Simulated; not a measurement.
# RhGe, a composed functional: a self-consistent calculation at fixed positions

Program: an electronic-structure code (development build), plane waves with its own PAW datasets. The system is an isolated atom, molecule or cluster in a periodic box.

## Input

Lengths are in Å, energies in eV and positions fractional. Keys for the starting density, mixing and convergence are left out.

```yaml
crystal:
  lattice:
    - [11.70869, 0.0, 0.0]
    - [0.0, 13.414113, 0.0]
    - [0.0, 0.0, 11.243089]
  atoms:
    - { symbol: Rh, position: [0.670506, 0.941543, 0.589254] }
    - { symbol: Ge, position: [0.757629, 0.789104, 0.776181] }
kpoints:
  mp_grid: { grid: [1, 1, 1], shift: [0.0, 0.0, 0.0] }
magnetization:
  spin_polarized: false
scf:
  occupations: { method: gaussian, width: 0.2761 }
  lower_state_search: "off"
hamiltonian:
  pseudopotentials: { kind: paw }
  xc:
    exchange: { pbe: { weight: 1.0, kappa: 1.023, mu: 0.1615 } }
    correlation: lda
basis:
  ecutwfc: 420
```

## Result

- Free energy: -10709.5710 eV per cell, -5354.7855 eV per atom (its zero depends on the PAW datasets)
- Energy extrapolated to zero smearing: -10709.3649 eV per cell
- Valence electrons: 31
- k-points at the start of the run: 1
- Spin: not polarised

Electrons near each atom are the smooth valence density's integral over a sphere (radii in Å: Rh 1.40, Ge 1.40). The spheres may overlap, only waves up to 11 Å⁻¹ are summed, and the values aren't ionic charges.

| Atom | Electrons |
|---|---|
| Rh 1 | 15.71 |
| Ge 2 | 12.29 |

Long-wave Fourier components of the smooth valence density, as its integral over the cell times exp(-iG·r), in electrons:

| h k l | d, Å | Re | Im |
|---|---|---|---|
| 0 1 0 | 13.414 | 18.8 | 19.2 |
| 1 0 0 | 11.709 | -7.23 | 27.9 |
| 0 0 1 | 11.243 | -11.7 | 22.0 |
| 1 1 0 | 8.821 | -24.8 | 14.2 |
| 1 -1 0 | 8.821 | 10.8 | 18.5 |
| 0 1 1 | 8.617 | -27.7 | 8.32 |
| 0 1 -1 | 8.617 | 3.49 | -14.0 |
| 1 0 1 | 8.110 | -13.8 | -13.1 |
| 1 0 -1 | 8.110 | 26.8 | -6.22 |
| 1 1 1 | 6.940 | -1.00 | -26.2 |
| 1 1 -1 | 6.940 | 17.0 | 10.5 |
| 1 -1 1 | 6.940 | -7.06 | -1.42 |
| 1 -1 -1 | 6.940 | 14.4 | -23.8 |
| 0 2 0 | 6.707 | 0.24 | 16.4 |

This state isn't known to be the ground state.
